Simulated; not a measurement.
# Fe2O2Cl2, a composed functional: a self-consistent calculation at fixed positions

Program: an electronic-structure code (development build), plane waves with its own PAW datasets. The cell matches entry 9009191 of the Crystallography Open Database, at 1.020 times its volume per atom.

## Input

Lengths are in Å, energies in eV and positions fractional. Keys for the starting density, mixing and convergence are left out.

```yaml
crystal:
  lattice:
    - [3.77415924, 0.0, 0.0]
    - [0.0, 3.32126013, 0.0]
    - [0.0, 0.0, 7.69928484]
  atoms:
    - { symbol: Fe, position: [0.0, 0.5, 0.097], spin: 4.0 }
    - { symbol: Fe, position: [0.5, 0.0, 0.903], spin: 4.0 }
    - { symbol: O, position: [0.0, 0.0, 0.917], spin: 0.0 }
    - { symbol: O, position: [0.5, 0.5, 0.083], spin: 0.0 }
    - { symbol: Cl, position: [0.0, 0.0, 0.305], spin: 0.0 }
    - { symbol: Cl, position: [0.5, 0.5, 0.695], spin: 0.0 }
kpoints:
  mp_grid: { grid: [5, 5, 3], shift: [0, 0, 0] }
magnetization:
  spin_polarized: true
scf:
  occupations: { method: fermi_dirac }
hamiltonian:
  pseudopotentials: { kind: paw }
  xc: { preset: r2scan0, exx: 0.295 }
basis:
  ecutwfc: 500
```

## Result

- Free energy: -12274.0024 eV per cell, -2045.6671 eV per atom (its zero depends on the PAW datasets)
- Energy extrapolated to zero smearing: -12274.0024 eV per cell
- Valence electrons: 58
- k-points at the start of the run: 18
- Spin: collinear
- Total spin moment of the cell: about 10.0 μB

Electrons near each atom are the smooth valence density's integral over a sphere (radii in Å: Fe 1.40, O 0.95, Cl 1.28). The spheres may overlap, only waves up to 11 Å⁻¹ are summed, and the values aren't ionic charges. The spin moments are the program's own, from other spheres that don't overlap.

| Atom | Electrons | Spin moment, μB |
|---|---|---|
| Fe 1 | 15.80 | 3.99 |
| Fe 2 | 15.80 | 3.99 |
| O 3 | 5.83 | 0.40 |
| O 4 | 5.83 | 0.40 |
| Cl 5 | 6.33 | 0.20 |
| Cl 6 | 6.33 | 0.20 |

Long-wave Fourier components of the smooth valence density, as its integral over the cell times exp(-iG·r), in electrons:

| h k l | d, Å | Re | Im |
|---|---|---|---|
| 0 0 1 | 7.699 | 30.0 | 0.00 |
| 0 0 2 | 3.850 | 6.48 | 0.00 |
| 1 0 1 | 3.389 | 0.00 | -16.3 |
| 1 0 -1 | 3.389 | 0.00 | 16.3 |
| 0 1 1 | 3.050 | 0.00 | 10.5 |
| 0 1 -1 | 3.050 | 0.00 | -10.5 |
| 1 0 2 | 2.695 | 0.00 | -8.75 |
| 1 0 -2 | 2.695 | 0.00 | 8.75 |
| 0 0 3 | 2.566 | -0.54 | 0.00 |
| 0 1 2 | 2.515 | 0.00 | 28.9 |
| 0 1 -2 | 2.515 | 0.00 | -28.9 |
| 1 1 0 | 2.493 | -6.82 | 0.00 |
| 1 -1 0 | 2.493 | -6.82 | 0.00 |
| 1 1 1 | 2.372 | -10.7 | 0.00 |

This state isn't known to be the ground state. A hybrid can settle in a wrong state on a partly filled d or f shell, so these values are doubtful.
